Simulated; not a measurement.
# Sn2Al2Y3, a composed functional: a self-consistent calculation at fixed positions

Program: an electronic-structure code (development build), plane waves with its own PAW datasets. The cell is a known structure type with other elements put in, at an estimated volume, with no exact symmetry. It was generated, and needn't be a real material.

## Input

Lengths are in Å, energies in eV and positions fractional. Keys for the starting density, mixing and convergence are left out.

```yaml
crystal:
  lattice:
    - [0.12045333, -0.09698337, 4.69977866]
    - [4.32328428, -0.10473717, 0.10878372]
    - [1.86924655, 9.91838433, -2.48965033]
  atoms:
    - { symbol: Sn, position: [0.341307, 0.619475, 0.720702] }
    - { symbol: Sn, position: [0.661025, 0.383801, 0.288258] }
    - { symbol: Al, position: [0.429663, 0.070664, 0.874904] }
    - { symbol: Al, position: [0.566439, 0.937709, 0.133955] }
    - { symbol: "Y", position: [0.00721, 0.51204, 0.006881] }
    - { symbol: "Y", position: [0.157366, 0.80906, 0.37101] }
    - { symbol: "Y", position: [0.798402, 0.156565, 0.644733] }
kpoints:
  mp_grid: { grid: [4, 4, 2], shift: [0.5, 0.5, 0.0] }
magnetization:
  spin_polarized: false
scf:
  occupations: { method: cold, width: 0.0683 }
  lower_state_search: "off"
hamiltonian:
  pseudopotentials: { kind: paw }
  xc: { exchange: { rpbe: 0.45, b88: 0.55 }, correlation: vwn5 }
basis:
  ecutwfc: 420
```

## Result

- Free energy: -25013.6465 eV per cell, -3573.3781 eV per atom (its zero depends on the PAW datasets)
- Energy extrapolated to zero smearing: -25013.6469 eV per cell
- Valence electrons: 67
- k-points at the start of the run: 16
- Spin: not polarised

Electrons near each atom are the smooth valence density's integral over a sphere (radii in Å: Sn 1.40, Al 1.40, Y 1.40). The spheres may overlap, only waves up to 11 Å⁻¹ are summed, and the values aren't ionic charges.

| Atom | Electrons |
|---|---|
| Sn 1 | 12.44 |
| Sn 2 | 12.45 |
| Al 3 | 2.15 |
| Al 4 | 2.15 |
| Y 5 | 8.73 |
| Y 6 | 8.79 |
| Y 7 | 8.78 |

Long-wave Fourier components of the smooth valence density, as its integral over the cell times exp(-iG·r), in electrons:

| h k l | d, Å | Re | Im |
|---|---|---|---|
| 0 0 1 | 9.908 | -5.04 | 0.27 |
| 0 0 2 | 4.954 | -15.1 | 0.71 |
| 1 0 -1 | 4.606 | -4.67 | 0.72 |
| 1 0 0 | 4.528 | -0.36 | 0.61 |
| 0 1 0 | 4.258 | -13.4 | 1.37 |
| 0 1 1 | 4.177 | -9.60 | 1.43 |
| 1 0 -2 | 3.897 | 9.99 | -2.05 |
| 1 0 1 | 3.758 | 11.5 | -2.37 |
| 0 1 -1 | 3.692 | -2.17 | -1.48 |
| 0 1 2 | 3.539 | 0.83 | -0.36 |
| 0 0 3 | 3.303 | 24.9 | -3.00 |
| 1 1 0 | 3.258 | 20.9 | 3.20 |
| 1 1 -1 | 3.153 | -12.1 | -1.56 |
| 1 -1 -1 | 3.101 | 21.1 | 0.94 |

This state isn't known to be the ground state.
